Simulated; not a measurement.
# Pb2V2O6, r2SCAN: a self-consistent calculation at fixed positions

Program: an electronic-structure code (development build), plane waves with its own PAW datasets. The cell is a known structure type with other elements put in, at an estimated volume. It was generated, and needn't be a real material.

## Input

Lengths are in Å, energies in eV and positions fractional. Keys for the starting density, mixing and convergence are left out.

```yaml
crystal:
  lattice:
    - [2.7681737, 4.79461455, 0.0]
    - [-2.7681737, 4.79461455, 0.0]
    - [-2.7681737, 1.59820188, 4.58916227]
  atoms:
    - { symbol: Pb, position: [0.0006, 0.9988, 0.0018] }
    - { symbol: Pb, position: [0.5006, 0.9988, 0.5018] }
    - { symbol: V, position: [0.2207, 0.5586, 0.6621] }
    - { symbol: V, position: [0.7207, 0.5586, 0.1621] }
    - { symbol: O, position: [0.4017, 0.6623, 0.8638] }
    - { symbol: O, position: [0.936, 0.5379, 0.8638] }
    - { symbol: O, position: [0.5261, 0.0722, 0.8638] }
    - { symbol: O, position: [0.436, 0.6623, 0.3638] }
    - { symbol: O, position: [0.0261, 0.5379, 0.3638] }
    - { symbol: O, position: [0.9017, 0.0722, 0.3638] }
kpoints:
  mp_grid: { grid: [4, 5, 4], shift: [0.0, 0.5, 0.5] }
magnetization:
  spin_polarized: false
scf:
  occupations: { method: fermi_dirac, width: 0.0155 }
  lower_state_search: "off"
hamiltonian:
  pseudopotentials: { kind: paw }
  xc: r2scan
basis:
  ecutwfc: 500
```

## Result

- Free energy: -33090.2970 eV per cell, -3309.0297 eV per atom (its zero depends on the PAW datasets)
- Energy extrapolated to zero smearing: -33090.2942 eV per cell
- Valence electrons: 90
- k-points at the start of the run: 40
- Spin: not polarised

Electrons near each atom are the smooth valence density's integral over a sphere (radii in Å: Pb 1.40, V 1.40, O 0.95). The spheres may overlap, only waves up to 11 Å⁻¹ are summed, and the values aren't ionic charges.

| Atom | Electrons |
|---|---|
| Pb 1 | 12.04 |
| Pb 2 | 12.04 |
| V 3 | 12.74 |
| V 4 | 12.74 |
| O 5 | 5.72 |
| O 6 | 5.72 |
| O 7 | 5.72 |
| O 8 | 5.72 |
| O 9 | 5.72 |
| O 10 | 5.72 |

Long-wave Fourier components of the smooth valence density, as the integral over the cell of the density times exp(-iG·r), in electrons:

| h k l | d, Å | Re | Im |
|---|---|---|---|
| 0 1 0 | 3.934 | -5.24 | 13.6 |
| 1 0 -1 | 3.934 | -5.23 | 13.5 |
| 1 1 1 | 3.934 | -5.23 | -13.5 |
| 0 1 2 | 2.796 | 20.6 | 4.53 |
| 1 0 1 | 2.796 | 20.6 | 4.52 |
| 1 1 -1 | 2.796 | 20.6 | -4.53 |
| 1 -1 -1 | 2.768 | 19.7 | 0.00 |
| 2 1 0 | 2.768 | 19.7 | 0.00 |
| 1 2 1 | 2.768 | 19.7 | 0.00 |
| 1 -1 0 | 2.370 | -8.19 | 7.05 |
| 1 -1 -2 | 2.370 | 8.19 | 7.05 |
| 2 1 -1 | 2.370 | -8.19 | -7.05 |
| 1 2 0 | 2.370 | 8.19 | 7.05 |
| 1 2 2 | 2.370 | -8.19 | 7.05 |

This state isn't known to be the ground state.
